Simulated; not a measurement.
# Ba2Ge3Sn, PBE: a self-consistent calculation at fixed positions

Program: an electronic-structure code (development build), plane waves with its own PAW datasets. The cell is a crystal's, with a point defect. It was generated, and needn't be a real material.

## Input

Lengths are in Å, energies in eV and positions fractional. Keys for the starting density, mixing and convergence are left out.

```yaml
crystal:
  lattice:
    - [4.934646, -0.020138, 0.130387]
    - [-0.016948, 4.193941, 0.046971]
    - [-1.568062, 0.106967, 8.572829]
  atoms:
    - { symbol: Ba, position: [0.395242, 0.224939, 0.254642] }
    - { symbol: Ba, position: [0.622493, 0.768196, 0.734741] }
    - { symbol: Ge, position: [0.78441, 0.331346, 0.983246] }
    - { symbol: Ge, position: [0.160376, 0.788168, 0.023511] }
    - { symbol: Ge, position: [0.034836, 0.354408, 0.628877] }
    - { symbol: Sn, position: [0.981825, 0.800263, 0.397317] }
kpoints:
  mp_grid: { grid: [4, 4, 2], shift: [0.0, 0.0, 0.5] }
magnetization:
  spin_polarized: false
scf:
  occupations: { method: fermi_dirac }
  lower_state_search: "off"
hamiltonian:
  pseudopotentials: { kind: paw }
  xc: pbe
basis:
  ecutwfc: 420
```

## Result

- Free energy: -30808.3661 eV per cell, -5134.7277 eV per atom (its zero depends on the PAW datasets)
- Energy extrapolated to zero smearing: -30808.2910 eV per cell
- Valence electrons: 76
- k-points at the start of the run: 16
- Spin: not polarised

Electrons near each atom are the smooth valence density's integral over a sphere (radii in Å: Ba 1.40, Ge 1.40, Sn 1.40). The spheres may overlap, only waves up to 11 Å⁻¹ are summed, and the values aren't ionic charges.

| Atom | Electrons |
|---|---|
| Ba 1 | 7.48 |
| Ba 2 | 7.47 |
| Ge 3 | 12.79 |
| Ge 4 | 12.76 |
| Ge 5 | 12.75 |
| Sn 6 | 12.24 |

Long-wave Fourier components of the smooth valence density, as its integral over the cell times exp(-iG·r), in electrons:

| h k l | d, Å | Re | Im |
|---|---|---|---|
| 0 0 1 | 8.610 | 5.76 | 1.23 |
| 1 0 0 | 4.878 | 22.0 | 0.78 |
| 1 0 -1 | 4.555 | 0.74 | 0.45 |
| 0 0 2 | 4.305 | 13.3 | -3.10 |
| 0 1 0 | 4.193 | -5.09 | 1.96 |
| 1 0 1 | 3.989 | -13.7 | 3.63 |
| 0 1 1 | 3.804 | 4.10 | -8.59 |
| 0 1 -1 | 3.736 | -5.43 | 7.03 |
| 1 0 -2 | 3.506 | 23.5 | 3.83 |
| 1 -1 0 | 3.186 | -13.0 | -9.15 |
| 1 1 0 | 3.173 | 5.32 | -1.31 |
| 1 -1 -1 | 3.110 | 1.53 | -5.45 |
| 1 1 -1 | 3.060 | 5.31 | 1.83 |
| 0 1 2 | 3.039 | -12.1 | 9.98 |

This state isn't known to be the ground state.
